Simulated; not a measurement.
# ClLuO4Bi2, HSE06: a self-consistent calculation at fixed positions

Program: an electronic-structure code (development build), plane waves with its own PAW datasets. The cell matches entry 1526508 of the Crystallography Open Database, at 1.002 times its volume per atom.

## Input

Lengths are in Å, energies in eV and positions fractional. Keys for the starting density, mixing and convergence are left out.

```yaml
crystal:
  lattice:
    - [3.826101, 0.0, 0.0]
    - [0.0, 3.826101, 0.0]
    - [0.0, 0.0, 8.862719]
  atoms:
    - { symbol: Cl, position: [0.0, 0.0, 0.5] }
    - { symbol: Lu, position: [0.0, 0.0, 0.0] }
    - { symbol: O, position: [0.5, 0.0, 0.848] }
    - { symbol: O, position: [0.0, 0.5, 0.848] }
    - { symbol: O, position: [0.5, 0.0, 0.152] }
    - { symbol: O, position: [0.0, 0.5, 0.152] }
    - { symbol: Bi, position: [0.5, 0.5, 0.7193] }
    - { symbol: Bi, position: [0.5, 0.5, 0.2807] }
kpoints:
  mp_grid: { grid: [3, 3, 1], shift: [0, 0, 0] }
magnetization:
  spin_polarized: false
scf:
  occupations: { method: fermi_dirac }
hamiltonian:
  pseudopotentials: { kind: paw }
  xc: hse06
basis:
  ecutwfc: 420
```

## Result

The hybrid ran on the mesh above. Its free energy and density were then corrected to a 5×5×2 mesh, by adding the change that a PBE run showed between the two meshes.

- Free energy: -42887.7887 eV per cell, -5360.9736 eV per atom (its zero depends on the PAW datasets)
- Valence electrons: 86
- k-points at the start of the run: 3
- Spin: not polarised

Electrons near each atom are the smooth valence density's integral over a sphere (radii in Å: Cl 1.28, Lu 1.40, O 0.95, Bi 1.40). The spheres may overlap, only waves up to 11 Å⁻¹ are summed, and the values aren't ionic charges.

| Atom | Electrons |
|---|---|
| Cl 1 | 6.22 |
| Lu 2 | 22.92 |
| O 3 | 5.75 |
| O 4 | 5.75 |
| O 5 | 5.75 |
| O 6 | 5.75 |
| Bi 7 | 12.71 |
| Bi 8 | 12.71 |

Long-wave Fourier components of the smooth valence density, as its integral over the cell times exp(-iG·r), in electrons:

| h k l | d, Å | Re | Im |
|---|---|---|---|
| 0 0 1 | 8.863 | 25.4 | 0.00 |
| 0 0 2 | 4.431 | -1.22 | 0.00 |
| 0 1 0 | 3.826 | 4.76 | 0.00 |
| 1 0 0 | 3.826 | 4.76 | 0.00 |
| 0 1 1 | 3.513 | 18.0 | 0.00 |
| 0 1 -1 | 3.513 | 18.0 | 0.00 |
| 1 0 1 | 3.513 | 18.0 | 0.00 |
| 1 0 -1 | 3.513 | 18.0 | 0.00 |
| 0 0 3 | 2.954 | 4.72 | 0.00 |
| 0 1 2 | 2.896 | 34.2 | 0.00 |
| 0 1 -2 | 2.896 | 34.2 | 0.00 |
| 1 0 2 | 2.896 | 34.2 | 0.00 |
| 1 0 -2 | 2.896 | 34.2 | 0.00 |
| 1 1 0 | 2.705 | 16.2 | 0.00 |

This state isn't known to be the ground state.
